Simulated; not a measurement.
# Ag2YIn, PBE: a self-consistent calculation at fixed positions

Program: an electronic-structure code (development build), plane waves with its own PAW datasets. The cell matches entry 1509655 of the Crystallography Open Database, at 1.020 times its volume per atom.

## Input

Lengths are in Å, energies in eV and positions fractional. Keys for the starting density, mixing and convergence are left out.

```yaml
crystal:
  lattice:
    - [0.0, 3.480466, 3.480466]
    - [3.480466, 0.0, 3.480466]
    - [3.480466, 3.480466, 0.0]
  atoms:
    - { symbol: Ag, position: [0.25, 0.25, 0.25] }
    - { symbol: Ag, position: [0.75, 0.75, 0.75] }
    - { symbol: "Y", position: [0.5, 0.5, 0.5] }
    - { symbol: In, position: [0.0, 0.0, 0.0] }
kpoints:
  mp_grid: { grid: [5, 5, 5], shift: [0.0, 0.0, 0.0] }
magnetization:
  spin_polarized: false
scf:
  occupations: { method: tetrahedron }
  lower_state_search: "off"
hamiltonian:
  pseudopotentials: { kind: paw }
  xc: pbe
basis:
  ecutwfc: 420
```

## Result

- Free energy: -24629.1474 eV per cell, -6157.2869 eV per atom (its zero depends on the PAW datasets)
- Valence electrons: 62
- k-points at the start of the run: 10
- Spin: not polarised

Electrons near each atom are the smooth valence density's integral over a sphere (radii in Å: Ag 1.40, Y 1.40, In 1.40). The spheres may overlap, only waves up to 11 Å⁻¹ are summed, and the values aren't ionic charges.

| Atom | Electrons |
|---|---|
| Ag 1 | 18.12 |
| Ag 2 | 18.12 |
| Y 3 | 8.88 |
| In 4 | 11.47 |

Long-wave Fourier components of the smooth valence density, as the integral over the cell of the density times exp(-iG·r), in electrons:

| h k l | d, Å | Re | Im |
|---|---|---|---|
| 0 0 1 | 4.019 | 2.45 | 0.00 |
| 0 1 0 | 4.019 | 2.45 | 0.00 |
| 1 0 0 | 4.019 | 2.45 | 0.00 |
| 1 1 1 | 4.019 | 2.45 | 0.00 |
| 0 1 1 | 3.481 | -13.2 | 0.00 |
| 1 0 1 | 3.481 | -13.2 | 0.00 |
| 1 1 0 | 3.481 | -13.2 | 0.00 |
| 1 2 1 | 2.461 | 31.4 | 0.00 |
| 2 1 1 | 2.461 | 31.4 | 0.00 |
| 0 1 -1 | 2.461 | 31.4 | 0.00 |
| 1 0 -1 | 2.461 | 31.4 | 0.00 |
| 1 1 2 | 2.461 | 31.4 | 0.00 |
| 1 -1 0 | 2.461 | 31.4 | 0.00 |
| 0 1 2 | 2.099 | 1.92 | 0.00 |

This state isn't known to be the ground state.
